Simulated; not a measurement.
# TeO2Tb2, PBE: a self-consistent calculation at fixed positions

Program: an electronic-structure code (development build), plane waves with its own PAW datasets. The cell matches entry 1522152 of the Crystallography Open Database, at 1.032 times its volume per atom.

## Input

Lengths are in Å, energies in eV and positions fractional. Keys for the starting density, mixing and convergence are left out.

```yaml
crystal:
  lattice:
    - [-1.99027125, 1.99027125, 6.29283254]
    - [1.99027125, -1.99027125, 6.29283254]
    - [1.99027125, 1.99027125, -6.29283254]
  atoms:
    - { symbol: Te, position: [0.0, 0.0, 0.0], spin: 0.0 }
    - { symbol: O, position: [0.25, 0.75, 0.5], spin: 0.0 }
    - { symbol: O, position: [0.75, 0.25, 0.5], spin: 0.0 }
    - { symbol: Tb, position: [0.33894, 0.33894, 0.0], spin: 6.0 }
    - { symbol: Tb, position: [0.66106, 0.66106, 0.0], spin: 6.0 }
kpoints:
  mp_grid: { grid: [5, 5, 6], shift: [0.0, 0.0, 0.5] }
magnetization:
  spin_polarized: true
scf:
  occupations: { method: fermi_dirac }
hamiltonian:
  pseudopotentials: { kind: paw }
  xc: pbe
basis:
  ecutwfc: 420
```

## Result

- Free energy: -28011.7743 eV per cell, -5602.3549 eV per atom (its zero depends on the PAW datasets)
- Energy extrapolated to zero smearing: -28011.6198 eV per cell
- Valence electrons: 66
- k-points at the start of the run: 45
- Spin: collinear
- Total spin moment of the cell: about 12.0 μB

Electrons near each atom are the smooth valence density's integral over a sphere (radii in Å: Te 1.40, O 0.95, Tb 1.40). The spheres may overlap, only waves up to 11 Å⁻¹ are summed, and the values aren't ionic charges. The spin moments are the program's own, from other spheres that don't overlap.

| Atom | Electrons | Spin moment, μB |
|---|---|---|
| Te 1 | 14.19 | 0.05 |
| O 2 | 5.72 | 0.04 |
| O 3 | 5.72 | 0.04 |
| Tb 4 | 16.79 | 5.80 |
| Tb 5 | 16.79 | 5.80 |

Long-wave Fourier components of the smooth valence density, as its integral over the cell times exp(-iG·r), in electrons:

| h k l | d, Å | Re | Im |
|---|---|---|---|
| 1 1 -1 | 6.293 | -11.8 | 0.00 |
| 0 1 -1 | 3.795 | -2.92 | 0.00 |
| 0 1 0 | 3.795 | -2.92 | 0.00 |
| 1 0 0 | 3.795 | -2.92 | 0.00 |
| 1 0 -1 | 3.795 | -2.92 | 0.00 |
| 2 2 -2 | 3.146 | 4.46 | 0.00 |
| 1 2 -1 | 2.888 | 31.4 | 0.00 |
| 1 2 -2 | 2.888 | 31.4 | 0.00 |
| 2 1 -1 | 2.888 | 31.4 | 0.00 |
| 2 1 -2 | 2.888 | 31.4 | 0.00 |
| 0 0 1 | 2.815 | 22.0 | 0.00 |
| 1 -1 0 | 2.815 | 22.0 | 0.00 |
| 0 2 -1 | 2.569 | 7.28 | 0.00 |
| 1 1 0 | 2.569 | 7.29 | 0.00 |

This state isn't known to be the ground state. An open f shell has many self-consistent states, and a run often ends in a higher one.
